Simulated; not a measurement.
# K4Ag2Sb2, PBE: a self-consistent calculation at fixed positions

Program: an electronic-structure code (development build), plane waves with its own PAW datasets. The cell is disordered. It was generated, and needn't be a real material.

## Input

Lengths are in Å, energies in eV and positions fractional. Keys for the starting density, mixing and convergence are left out.

```yaml
crystal:
  lattice:
    - [6.617512, 1.155749, -0.487196]
    - [0.268824, 6.610692, 0.212401]
    - [0.645059, -1.186133, 6.503698]
  atoms:
    - { symbol: K, position: [0.516208, 0.610825, 0.972154] }
    - { symbol: K, position: [0.080017, 0.325854, 0.997507] }
    - { symbol: K, position: [0.647622, 0.107229, 0.142883] }
    - { symbol: K, position: [0.296885, 0.513607, 0.474264] }
    - { symbol: Ag, position: [0.186624, 0.985115, 0.328035] }
    - { symbol: Ag, position: [0.765633, 0.226289, 0.631608] }
    - { symbol: Sb, position: [0.541992, 0.891285, 0.583481] }
    - { symbol: Sb, position: [0.040396, 0.804621, 0.89544] }
kpoints:
  mp_grid: { grid: [3, 3, 3], shift: [0.5, 0.0, 0.5] }
magnetization:
  spin_polarized: false
scf:
  occupations: { method: fermi_dirac }
  lower_state_search: "off"
hamiltonian:
  pseudopotentials: { kind: paw }
  xc: pbe
basis:
  ecutwfc: 420
```

## Result

- Free energy: -34300.6717 eV per cell, -4287.5840 eV per atom (its zero depends on the PAW datasets)
- Energy extrapolated to zero smearing: -34300.6098 eV per cell
- Valence electrons: 104
- k-points at the start of the run: 14
- Spin: not polarised

Electrons near each atom are the smooth valence density's integral over a sphere (radii in Å: K 1.40, Ag 1.40, Sb 1.40). The spheres may overlap, only waves up to 11 Å⁻¹ are summed, and the values aren't ionic charges.

| Atom | Electrons |
|---|---|
| K 1 | 7.87 |
| K 2 | 7.86 |
| K 3 | 7.86 |
| K 4 | 7.85 |
| Ag 5 | 17.93 |
| Ag 6 | 17.92 |
| Sb 7 | 12.98 |
| Sb 8 | 13.04 |

Long-wave Fourier components of the smooth valence density, as the integral over the cell of the density times exp(-iG·r), in electrons:

| h k l | d, Å | Re | Im |
|---|---|---|---|
| 1 0 0 | 6.585 | 0.87 | -2.70 |
| 0 0 1 | 6.572 | -8.53 | 6.63 |
| 0 1 0 | 6.405 | 23.6 | -0.46 |
| 1 1 0 | 5.166 | 21.7 | -3.89 |
| 0 1 -1 | 4.960 | -10.7 | 17.1 |
| 1 0 1 | 4.710 | -7.31 | -2.40 |
| 1 0 -1 | 4.595 | 34.7 | -1.10 |
| 0 1 1 | 4.287 | -12.8 | -1.71 |
| 1 1 -1 | 4.269 | 6.14 | 3.46 |
| 1 -1 0 | 4.174 | -15.2 | 4.75 |
| 1 1 1 | 3.882 | -11.7 | 10.7 |
| 1 -1 1 | 3.713 | 2.40 | -18.4 |
| 1 -1 -1 | 3.360 | 23.3 | 4.57 |
| 2 0 0 | 3.292 | -3.89 | -24.4 |

This state isn't known to be the ground state.
